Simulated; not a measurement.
# KBr, a composed functional: a self-consistent calculation at fixed positions

Program: an electronic-structure code (development build), plane waves with its own PAW datasets. The cell is a slab in vacuum. It was generated, and needn't be a real material.

## Input

Lengths are in Å, energies in eV and positions fractional. Keys for the starting density, mixing and convergence are left out.

```yaml
crystal:
  lattice:
    - [4.72283, 0.0, 0.0]
    - [-2.375817, 4.081246, 0.0]
    - [0.0, 0.0, 11.945717]
  atoms:
    - { symbol: K, position: [0.918522, 0.11089, 0.066768] }
    - { symbol: Br, position: [0.287834, 0.852891, 0.231634] }
kpoints:
  mp_grid: { grid: [5, 5, 1], shift: [0.0, 0.0, 0.0] }
magnetization:
  spin_polarized: false
scf:
  occupations: { method: cold, width: 0.0808 }
  lower_state_search: "off"
hamiltonian:
  pseudopotentials: { kind: paw }
  xc: { exchange: { rpw86: 0.65, slater: 0.35 }, correlation: lda }
basis:
  ecutwfc: 420
```

## Result

- Free energy: -4350.8101 eV per cell, -2175.4050 eV per atom (its zero depends on the PAW datasets)
- Energy extrapolated to zero smearing: -4350.8101 eV per cell
- Valence electrons: 16
- k-points at the start of the run: 13
- Spin: not polarised

Electrons near each atom are the smooth valence density's integral over a sphere (radii in Å: K 1.40, Br 1.40). The spheres may overlap, only waves up to 11 Å⁻¹ are summed, and the values aren't ionic charges.

| Atom | Electrons |
|---|---|
| K 1 | 7.80 |
| Br 2 | 6.00 |

Long-wave Fourier components of the smooth valence density, as its integral over the cell times exp(-iG·r), in electrons:

| h k l | d, Å | Re | Im |
|---|---|---|---|
| 0 0 1 | 11.946 | 8.33 | -10.4 |
| 0 0 2 | 5.973 | -0.80 | -6.98 |
| 1 -1 0 | 4.094 | -1.90 | 4.09 |
| 1 0 0 | 4.082 | 4.41 | -1.28 |
| 0 1 0 | 4.081 | 7.51 | -0.46 |
| 0 0 3 | 3.982 | 0.31 | -1.96 |
| 1 -1 1 | 3.873 | 2.09 | 7.94 |
| 1 -1 -1 | 3.873 | 0.81 | 2.05 |
| 1 0 1 | 3.862 | 1.90 | 1.01 |
| 1 0 -1 | 3.862 | 7.56 | 3.33 |
| 0 1 1 | 3.862 | 6.35 | -7.52 |
| 0 1 -1 | 3.862 | 2.88 | 1.26 |
| 1 -1 2 | 3.377 | 7.90 | 4.23 |
| 1 -1 -2 | 3.377 | 0.91 | 5.50 |

This state isn't known to be the ground state.
